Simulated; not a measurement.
# Sc4Ru3Pd, LDA: a self-consistent calculation at fixed positions

Program: an electronic-structure code (development build), plane waves with its own PAW datasets. The cell is a crystal's, with a point defect. It was generated, and needn't be a real material.

## Input

Lengths are in Å, energies in eV and positions fractional. Keys for the starting density, mixing and convergence are left out.

```yaml
crystal:
  lattice:
    - [3.315635, -0.0132, -3.238551]
    - [-0.021475, 6.631982, 0.004924]
    - [3.356903, -0.008275, 3.279819]
  atoms:
    - { symbol: Sc, position: [0.994177, 0.258733, 0.485256] }
    - { symbol: Sc, position: [0.065343, 0.752372, 0.516424] }
    - { symbol: Sc, position: [0.528881, 0.26286, 0.963178] }
    - { symbol: Sc, position: [0.477919, 0.751396, 0.017316] }
    - { symbol: Ru, position: [0.005257, 0.98808, 0.991402] }
    - { symbol: Ru, position: [0.047517, 0.50857, 0.014184] }
    - { symbol: Ru, position: [0.516979, 0.943096, 0.552893] }
    - { symbol: Pd, position: [0.546473, 0.475976, 0.504899] }
kpoints:
  mp_grid: { grid: [4, 3, 4], shift: [0.0, 0.0, 0.5] }
magnetization:
  spin_polarized: false
scf:
  occupations: { method: fermi_dirac }
  lower_state_search: "off"
hamiltonian:
  pseudopotentials: { kind: paw }
  xc: lda
basis:
  ecutwfc: 420
```

## Result

- Free energy: -32478.7277 eV per cell, -4059.8410 eV per atom (its zero depends on the PAW datasets)
- Energy extrapolated to zero smearing: -32478.6514 eV per cell
- Valence electrons: 110
- k-points at the start of the run: 24
- Spin: not polarised

Electrons near each atom are the smooth valence density's integral over a sphere (radii in Å: Sc 1.40, Ru 1.40, Pd 1.40). The spheres may overlap, only waves up to 11 Å⁻¹ are summed, and the values aren't ionic charges.

| Atom | Electrons |
|---|---|
| Sc 1 | 9.65 |
| Sc 2 | 9.86 |
| Sc 3 | 9.67 |
| Sc 4 | 9.89 |
| Ru 5 | 15.03 |
| Ru 6 | 15.11 |
| Ru 7 | 15.15 |
| Pd 8 | 17.36 |

Long-wave Fourier components of the smooth valence density, as its integral over the cell times exp(-iG·r), in electrons:

| h k l | d, Å | Re | Im |
|---|---|---|---|
| 0 1 0 | 6.632 | -3.80 | 4.51 |
| 0 0 1 | 4.692 | -1.51 | 5.37 |
| 1 0 0 | 4.633 | -2.35 | -1.33 |
| 0 1 -1 | 3.836 | 3.15 | -4.87 |
| 0 1 1 | 3.824 | 2.74 | 4.60 |
| 1 -1 0 | 3.808 | -3.32 | 1.44 |
| 1 1 0 | 3.788 | 8.84 | -1.19 |
| 1 0 1 | 3.336 | 15.3 | -10.4 |
| 0 2 0 | 3.316 | 13.5 | 13.4 |
| 1 0 -1 | 3.259 | 16.7 | -0.45 |
| 1 -1 1 | 2.988 | 1.68 | 0.57 |
| 1 1 1 | 2.973 | -4.26 | 7.05 |
| 1 -1 -1 | 2.927 | -2.88 | 3.27 |
| 1 1 -1 | 2.923 | -0.05 | 8.49 |

This state isn't known to be the ground state.
